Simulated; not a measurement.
# TmRh, PBE: a self-consistent calculation at fixed positions

Program: an electronic-structure code (development build), plane waves with its own PAW datasets. The cell is a known structure type with other elements put in, then strained and with its atoms displaced. It was generated, and needn't be a real material.

## Input

Lengths are in Å, energies in eV and positions fractional. Keys for the starting density, mixing and convergence are left out.

```yaml
crystal:
  lattice:
    - [3.316421, 0.056371, -0.019616]
    - [0.056371, 3.298564, -0.04226]
    - [-0.019616, -0.04226, 3.388198]
  atoms:
    - { symbol: Tm, position: [0.967674, 0.978931, 0.988636] }
    - { symbol: Rh, position: [0.426156, 0.546891, 0.467707] }
kpoints:
  mp_grid: { grid: [5, 6, 5], shift: [0.5, 0.0, 0.5] }
magnetization:
  spin_polarized: false
scf:
  occupations: { method: fermi_dirac }
  lower_state_search: "off"
hamiltonian:
  pseudopotentials: { kind: paw }
  xc: pbe
basis:
  ecutwfc: 420
```

## Result

- Free energy: -19315.2517 eV per cell, -9657.6258 eV per atom (its zero depends on the PAW datasets)
- Energy extrapolated to zero smearing: -19315.0614 eV per cell
- Valence electrons: 40
- k-points at the start of the run: 76
- Spin: not polarised

Electrons near each atom are the smooth valence density's integral over a sphere (radii in Å: Tm 1.40, Rh 1.40). The spheres may overlap, only waves up to 11 Å⁻¹ are summed, and the values aren't ionic charges.

| Atom | Electrons |
|---|---|
| Tm 1 | 21.14 |
| Rh 2 | 16.33 |

Long-wave Fourier components of the smooth valence density, as its integral over the cell times exp(-iG·r), in electrons:

| h k l | d, Å | Re | Im |
|---|---|---|---|
| 0 0 1 | 3.387 | 5.23 | -1.19 |
| 1 0 0 | 3.315 | 5.93 | -1.86 |
| 0 1 0 | 3.296 | 5.40 | 5.58 |
| 0 1 -1 | 2.392 | 21.0 | -3.26 |
| 1 0 -1 | 2.382 | 21.6 | 3.97 |
| 1 1 0 | 2.378 | 21.1 | 5.87 |
| 1 0 1 | 2.356 | 19.4 | 8.82 |
| 0 1 1 | 2.333 | 21.2 | 1.92 |
| 1 -1 0 | 2.299 | 19.0 | 6.53 |
| 1 1 -1 | 1.970 | 4.56 | 3.20 |
| 1 1 1 | 1.923 | 4.43 | 2.15 |
| 1 -1 1 | 1.911 | 7.45 | -3.48 |
| 1 -1 -1 | 1.893 | 5.82 | -3.21 |
| 0 0 2 | 1.694 | 14.0 | 3.32 |

This state isn't known to be the ground state.
